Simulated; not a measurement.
# CoCa2N2, HSE06: a self-consistent calculation at fixed positions

Program: an electronic-structure code (development build), plane waves with its own PAW datasets. The cell is a known structure type with other elements put in, then strained and with its atoms displaced. It was generated, and needn't be a real material.

## Input

Lengths are in Å, energies in eV and positions fractional. Keys for the starting density, mixing and convergence are left out.

```yaml
crystal:
  lattice:
    - [0.02088, 3.578446, -0.005217]
    - [3.587584, 0.02088, 0.006897]
    - [1.792459, 1.808568, -6.13971]
  atoms:
    - { symbol: Co, position: [0.981426, 0.038093, 0.002376], spin: 3.0 }
    - { symbol: Ca, position: [0.407703, 0.327525, 0.331031] }
    - { symbol: Ca, position: [0.585426, 0.679984, 0.696256] }
    - { symbol: "N", position: [0.15022, 0.154646, 0.717498] }
    - { symbol: "N", position: [0.796587, 0.901962, 0.318046] }
kpoints:
  mp_grid: { grid: [5, 5, 3], shift: [0, 0, 0] }
magnetization:
  spin_polarized: true
scf:
  occupations: { method: fermi_dirac }
hamiltonian:
  pseudopotentials: { kind: paw }
  xc: hse06
basis:
  ecutwfc: 420
```

## Result

- Free energy: -9529.8574 eV per cell, -1905.9715 eV per atom (its zero depends on the PAW datasets)
- Energy extrapolated to zero smearing: -9529.8573 eV per cell
- Valence electrons: 47
- k-points at the start of the run: 38
- Spin: collinear
- Total spin moment of the cell: about 3.0 μB

Electrons near each atom are the smooth valence density's integral over a sphere (radii in Å: Co 1.39, Ca 1.40, N 1.02). The spheres may overlap, only waves up to 11 Å⁻¹ are summed, and the values aren't ionic charges. The spin moments are the program's own, from other spheres that don't overlap.

| Atom | Electrons | Spin moment, μB |
|---|---|---|
| Co 1 | 16.94 | 2.23 |
| Ca 2 | 8.79 | 0.01 |
| Ca 3 | 8.67 | 0.01 |
| N 4 | 4.94 | 0.21 |
| N 5 | 4.86 | 0.21 |

Long-wave Fourier components of the smooth valence density, as its integral over the cell times exp(-iG·r), in electrons:

| h k l | d, Å | Re | Im |
|---|---|---|---|
| 0 0 1 | 6.141 | 5.71 | 0.65 |
| 0 1 0 | 3.447 | 12.7 | -3.99 |
| 0 1 1 | 3.440 | 8.41 | -3.51 |
| 1 0 1 | 3.438 | 17.1 | 1.77 |
| 1 0 0 | 3.433 | 5.94 | 1.89 |
| 0 0 2 | 3.070 | -0.80 | 2.33 |
| 0 1 -1 | 2.703 | 16.1 | -1.61 |
| 1 0 2 | 2.698 | 15.9 | -0.13 |
| 0 1 2 | 2.693 | 15.3 | -2.60 |
| 1 0 -1 | 2.690 | 14.1 | 0.72 |
| 1 1 1 | 2.548 | 26.3 | -3.10 |
| 1 -1 0 | 2.519 | 23.9 | 6.21 |
| 1 1 0 | 2.354 | 7.98 | -1.29 |
| 1 1 2 | 2.353 | 3.06 | -0.21 |

This state isn't known to be the ground state. A hybrid can settle in a wrong state on a partly filled d or f shell, so these values are doubtful.
